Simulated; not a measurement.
# Be2B2O8, r2SCAN: a self-consistent calculation at fixed positions

Program: an electronic-structure code (development build), plane waves with its own PAW datasets. The cell is a known structure type with other elements put in, then strained and with its atoms displaced. It was generated, and needn't be a real material.

## Input

Lengths are in Å, energies in eV and positions fractional. Keys for the starting density, mixing and convergence are left out.

```yaml
crystal:
  lattice:
    - [-2.932921, 3.024141, 2.630198]
    - [2.951936, -2.960504, 2.579562]
    - [2.954995, 2.982579, -2.557983]
  atoms:
    - { symbol: Be, position: [0.8659, 0.139701, 0.766982] }
    - { symbol: Be, position: [0.123192, 0.860726, 0.267532] }
    - { symbol: B, position: [0.632802, 0.381109, 0.244485] }
    - { symbol: B, position: [0.401615, 0.642215, 0.783423] }
    - { symbol: O, position: [0.271111, 0.199591, 0.067307] }
    - { symbol: O, position: [0.170282, 0.591057, 0.932679] }
    - { symbol: O, position: [0.636086, 0.202188, 0.425446] }
    - { symbol: O, position: [0.22441, 0.291174, 0.597755] }
    - { symbol: O, position: [0.730028, 0.78003, 0.947452] }
    - { symbol: O, position: [0.783733, 0.719929, 0.419338] }
    - { symbol: O, position: [0.353363, 0.795193, 0.552521] }
    - { symbol: O, position: [0.818376, 0.3954, 0.058942] }
kpoints:
  mp_grid: { grid: [5, 5, 4], shift: [0.0, 0.5, 0.5] }
magnetization:
  spin_polarized: false
scf:
  occupations: { method: fermi_dirac }
  lower_state_search: "off"
hamiltonian:
  pseudopotentials: { kind: paw }
  xc: r2scan
basis:
  ecutwfc: 500
```

## Result

- Free energy: -5037.7262 eV per cell, -419.8105 eV per atom (its zero depends on the PAW datasets)
- Energy extrapolated to zero smearing: -5037.5434 eV per cell
- Valence electrons: 58
- k-points at the start of the run: 50
- Spin: not polarised

Electrons near each atom are the smooth valence density's integral over a sphere (radii in Å: Be 1.31, B 1.15, O 0.95). The spheres may overlap, only waves up to 11 Å⁻¹ are summed, and the values aren't ionic charges.

| Atom | Electrons |
|---|---|
| Be 1 | 2.51 |
| Be 2 | 2.62 |
| B 3 | 5.84 |
| B 4 | 5.55 |
| O 5 | 5.63 |
| O 6 | 5.69 |
| O 7 | 5.68 |
| O 8 | 5.67 |
| O 9 | 5.78 |
| O 10 | 5.75 |
| O 11 | 5.64 |
| O 12 | 5.77 |

Long-wave Fourier components of the smooth valence density, as its integral over the cell times exp(-iG·r), in electrons:

| h k l | d, Å | Re | Im |
|---|---|---|---|
| 0 0 1 | 4.226 | 1.30 | -0.44 |
| 1 -1 0 | 4.196 | 0.24 | -0.76 |
| 1 0 0 | 3.983 | -2.67 | 0.29 |
| 0 1 0 | 3.921 | -6.33 | 0.12 |
| 1 0 -1 | 3.893 | -2.26 | 0.07 |
| 0 1 -1 | 3.888 | -0.73 | 0.28 |
| 1 -1 1 | 3.003 | -7.91 | 0.45 |
| 1 -1 -1 | 2.953 | 9.93 | -0.43 |
| 1 1 -1 | 2.604 | -2.63 | -0.41 |
| 1 0 1 | 2.411 | 11.9 | 0.86 |
| 2 -1 0 | 2.393 | 7.95 | 0.43 |
| 0 1 1 | 2.384 | -8.55 | -1.17 |
| 0 1 -2 | 2.362 | 8.28 | 1.95 |
| 2 -1 -1 | 2.361 | -10.1 | -0.02 |

This state isn't known to be the ground state.
